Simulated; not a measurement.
# LuB2Ru3, PBE: a self-consistent calculation at fixed positions

Program: an electronic-structure code (development build), plane waves with its own PAW datasets. The cell is a known structure type with other elements put in, at an estimated volume. It was generated, and needn't be a real material.

## Input

Lengths are in Å, energies in eV and positions fractional. Keys for the starting density, mixing and convergence are left out.

```yaml
crystal:
  lattice:
    - [5.18687865, 0.0, 0.0]
    - [-2.59343933, 4.49196819, 0.0]
    - [0.0, 0.0, 3.17446534]
  atoms:
    - { symbol: Lu, position: [0.0, 0.0, 0.0] }
    - { symbol: B, position: [0.3333, 0.6667, 0.0] }
    - { symbol: B, position: [0.6666, 0.3333, 0.0] }
    - { symbol: Ru, position: [0.5, 0.0, 0.5], spin: 2, spin_axis: [1.0, 0.0, 0.0] }
    - { symbol: Ru, position: [0.5, 0.5, 0.5], spin: 2, spin_axis: [-0.5, 0.86602, 0.0] }
    - { symbol: Ru, position: [0.0, 0.5, 0.5], spin: 2, spin_axis: [-0.49999, -0.86603, 0.0] }
kpoints:
  mp_grid: { grid: [4, 4, 6], shift: [0.0, 0.0, 0.0] }
magnetization:
  noncollinear: true
  spin_orbit: false
scf:
  occupations: { method: fermi_dirac, width: 0.0301 }
hamiltonian:
  pseudopotentials: { kind: paw }
  xc: pbe
basis:
  ecutwfc: 420
```

## Result

- Free energy: -32682.3485 eV per cell, -5447.0581 eV per atom (its zero depends on the PAW datasets)
- Energy extrapolated to zero smearing: -32682.3381 eV per cell
- Valence electrons: 79
- k-points at the start of the run: 40
- Spin: spinor wavefunctions, with every site's spin moment under 0.01 μB

Electrons near each atom are the smooth valence density's integral over a sphere (radii in Å: Lu 1.40, B 1.15, Ru 1.40). The spheres may overlap, only waves up to 11 Å⁻¹ are summed, and the values aren't ionic charges.

| Atom | Electrons |
|---|---|
| Lu 1 | 23.02 |
| B 2 | 3.23 |
| B 3 | 3.23 |
| Ru 4 | 15.74 |
| Ru 5 | 15.74 |
| Ru 6 | 15.74 |

Long-wave Fourier components of the smooth valence density, as its integral over the cell times exp(-iG·r), in electrons:

| h k l | d, Å | Re | Im |
|---|---|---|---|
| 1 -1 0 | 4.492 | 5.95 | 0.00 |
| 1 0 0 | 4.492 | 5.95 | 0.00 |
| 0 1 0 | 4.492 | 5.95 | 0.00 |
| 0 0 1 | 3.175 | -9.68 | 0.00 |
| 2 -1 0 | 2.593 | 9.30 | 0.00 |
| 1 -2 0 | 2.593 | 9.30 | 0.00 |
| 1 1 0 | 2.593 | 9.30 | 0.00 |
| 1 -1 1 | 2.592 | 22.9 | 0.00 |
| 1 -1 -1 | 2.592 | 22.9 | 0.00 |
| 1 0 1 | 2.592 | 22.9 | 0.00 |
| 1 0 -1 | 2.592 | 22.9 | 0.00 |
| 0 1 1 | 2.592 | 22.9 | 0.00 |
| 0 1 -1 | 2.592 | 22.9 | 0.00 |
| 2 -2 0 | 2.246 | 33.8 | 0.00 |

This state isn't known to be the ground state.
